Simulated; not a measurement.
# Be3F6, PBE: a self-consistent calculation at fixed positions

Program: an electronic-structure code (development build), plane waves with its own PAW datasets. The cell is strained, with displaced atoms. It was generated, and needn't be a real material.

## Input

Lengths are in Å, energies in eV and positions fractional. Keys for the starting density, mixing and convergence are left out.

```yaml
crystal:
  lattice:
    - [4.687978, -0.039301, 0.044842]
    - [-2.378024, 4.113881, 0.01014]
    - [0.049595, 0.041584, 5.317154]
  atoms:
    - { symbol: Be, position: [0.450346, 0.967493, 0.329186] }
    - { symbol: Be, position: [0.995334, 0.423382, 0.645583] }
    - { symbol: Be, position: [0.520728, 0.523014, 0.010087] }
    - { symbol: F, position: [0.41319, 0.271303, 0.201105] }
    - { symbol: F, position: [0.714381, 0.124114, 0.566822] }
    - { symbol: F, position: [0.831514, 0.55302, 0.886661] }
    - { symbol: F, position: [0.25875, 0.422485, 0.785846] }
    - { symbol: F, position: [0.152764, 0.734234, 0.465147] }
    - { symbol: F, position: [0.572701, 0.84002, 0.126304] }
kpoints:
  mp_grid: { grid: [5, 5, 4], shift: [0.0, 0.0, 0.5] }
magnetization:
  spin_polarized: false
scf:
  occupations: { method: fermi_dirac, width: 0.0408 }
  lower_state_search: "off"
hamiltonian:
  pseudopotentials: { kind: paw }
  xc: pbe
basis:
  ecutwfc: 420
```

## Result

- Free energy: -5140.2708 eV per cell, -571.1412 eV per atom (its zero depends on the PAW datasets)
- Energy extrapolated to zero smearing: -5140.2708 eV per cell
- Valence electrons: 48
- k-points at the start of the run: 50
- Spin: not polarised

Electrons near each atom are the smooth valence density's integral over a sphere (radii in Å: Be 1.31, F 0.96). The spheres may overlap, only waves up to 11 Å⁻¹ are summed, and the values aren't ionic charges.

| Atom | Electrons |
|---|---|
| Be 1 | 5.68 |
| Be 2 | 6.11 |
| Be 3 | 6.31 |
| F 4 | 6.84 |
| F 5 | 6.83 |
| F 6 | 6.80 |
| F 7 | 6.84 |
| F 8 | 6.86 |
| F 9 | 6.85 |

Long-wave Fourier components of the smooth valence density, as its integral over the cell times exp(-iG·r), in electrons:

| h k l | d, Å | Re | Im |
|---|---|---|---|
| 0 0 1 | 5.316 | 0.59 | 0.91 |
| 1 -1 0 | 4.098 | -6.00 | 1.06 |
| 0 1 0 | 4.093 | -5.81 | -0.06 |
| 1 0 0 | 4.038 | -6.68 | -0.39 |
| 0 1 1 | 3.269 | -4.37 | -8.19 |
| 1 -1 1 | 3.259 | 7.52 | -2.37 |
| 1 0 1 | 3.254 | -7.84 | 12.5 |
| 1 -1 -1 | 3.232 | 14.2 | 0.86 |
| 0 1 -1 | 3.219 | -9.53 | 9.62 |
| 1 0 -1 | 3.179 | -3.45 | -6.43 |
| 0 0 2 | 2.658 | -0.03 | -2.52 |
| 1 -2 0 | 2.376 | -4.61 | 11.8 |
| 2 -1 0 | 2.343 | -4.45 | -10.5 |
| 1 1 0 | 2.341 | -5.32 | 9.72 |

This state isn't known to be the ground state.
